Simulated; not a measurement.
# Mn7Lu2Pb4, PBE: a self-consistent calculation at fixed positions

Program: an electronic-structure code (development build), plane waves with its own PAW datasets. The cell is a stack of two films. It was generated, and needn't be a real material.

## Input

Lengths are in Å, energies in eV and positions fractional. Keys for the starting density, mixing and convergence are left out.

```yaml
crystal:
  lattice:
    - [3.216325, 0.004413, 0.071001]
    - [0.68652, 3.000056, -0.006502]
    - [0.650533, -0.209492, 29.978766]
  atoms:
    - { symbol: Mn, position: [0.257636, 0.160789, 0.022591] }
    - { symbol: Mn, position: [0.552159, 0.490036, 0.079619] }
    - { symbol: Mn, position: [0.989344, 0.92436, 0.122411] }
    - { symbol: Mn, position: [0.234286, 0.206246, 0.179038] }
    - { symbol: Mn, position: [0.580774, 0.583462, 0.227837] }
    - { symbol: Mn, position: [0.94347, 0.888639, 0.274591] }
    - { symbol: Mn, position: [0.229267, 0.260014, 0.324387] }
    - { symbol: Lu, position: [0.948671, 0.856085, 0.417051] }
    - { symbol: Lu, position: [0.45993, 0.36035, 0.732399] }
    - { symbol: Pb, position: [0.534016, 0.400395, 0.533766] }
    - { symbol: Pb, position: [0.988799, 0.879067, 0.833715] }
    - { symbol: Pb, position: [0.03478, 0.813834, 0.627678] }
    - { symbol: Pb, position: [0.465126, 0.31997, 0.949782] }
kpoints:
  mp_grid: { grid: [6, 6, 1], shift: [0.0, 0.5, 0.5] }
magnetization:
  spin_polarized: false
scf:
  occupations: { method: fermi_dirac }
  lower_state_search: "off"
hamiltonian:
  pseudopotentials: { kind: paw }
  xc: pbe
basis:
  ecutwfc: 420
```

## Result

- Free energy: -104372.0359 eV per cell, -8028.6181 eV per atom (its zero depends on the PAW datasets)
- Energy extrapolated to zero smearing: -104371.6732 eV per cell
- Valence electrons: 211
- k-points at the start of the run: 18
- Spin: not polarised

Electrons near each atom are the smooth valence density's integral over a sphere (radii in Å: Mn 1.40, Lu 1.40, Pb 1.40). The spheres may overlap, only waves up to 11 Å⁻¹ are summed, and the values aren't ionic charges.

| Atom | Electrons |
|---|---|
| Mn 1 | 14.47 |
| Mn 2 | 14.59 |
| Mn 3 | 14.71 |
| Mn 4 | 14.62 |
| Mn 5 | 14.73 |
| Mn 6 | 14.78 |
| Mn 7 | 14.30 |
| Lu 8 | 22.83 |
| Lu 9 | 22.85 |
| Pb 10 | 12.02 |
| Pb 11 | 12.01 |
| Pb 12 | 12.05 |
| Pb 13 | 12.20 |

Long-wave Fourier components of the smooth valence density, as its integral over the cell times exp(-iG·r), in electrons:

| h k l | d, Å | Re | Im |
|---|---|---|---|
| 0 0 1 | 29.955 | 10.7 | -34.5 |
| 0 0 2 | 14.977 | -19.1 | -14.0 |
| 0 0 3 | 9.985 | 6.63 | -18.5 |
| 0 0 4 | 7.489 | 11.0 | 1.09 |
| 0 0 5 | 5.991 | 4.20 | -0.18 |
| 0 0 6 | 4.992 | -24.6 | -1.75 |
| 0 0 7 | 4.279 | 24.0 | 7.44 |
| 0 0 8 | 3.744 | -4.00 | 2.29 |
| 0 0 9 | 3.328 | -22.5 | 45.8 |
| 1 0 0 | 3.132 | 2.94 | -18.8 |
| 1 0 1 | 3.130 | -20.1 | -35.0 |
| 1 0 -1 | 3.100 | -16.8 | 9.37 |
| 1 0 2 | 3.094 | -5.09 | 22.6 |
| 1 0 -2 | 3.038 | 5.17 | -16.4 |

This state isn't known to be the ground state.
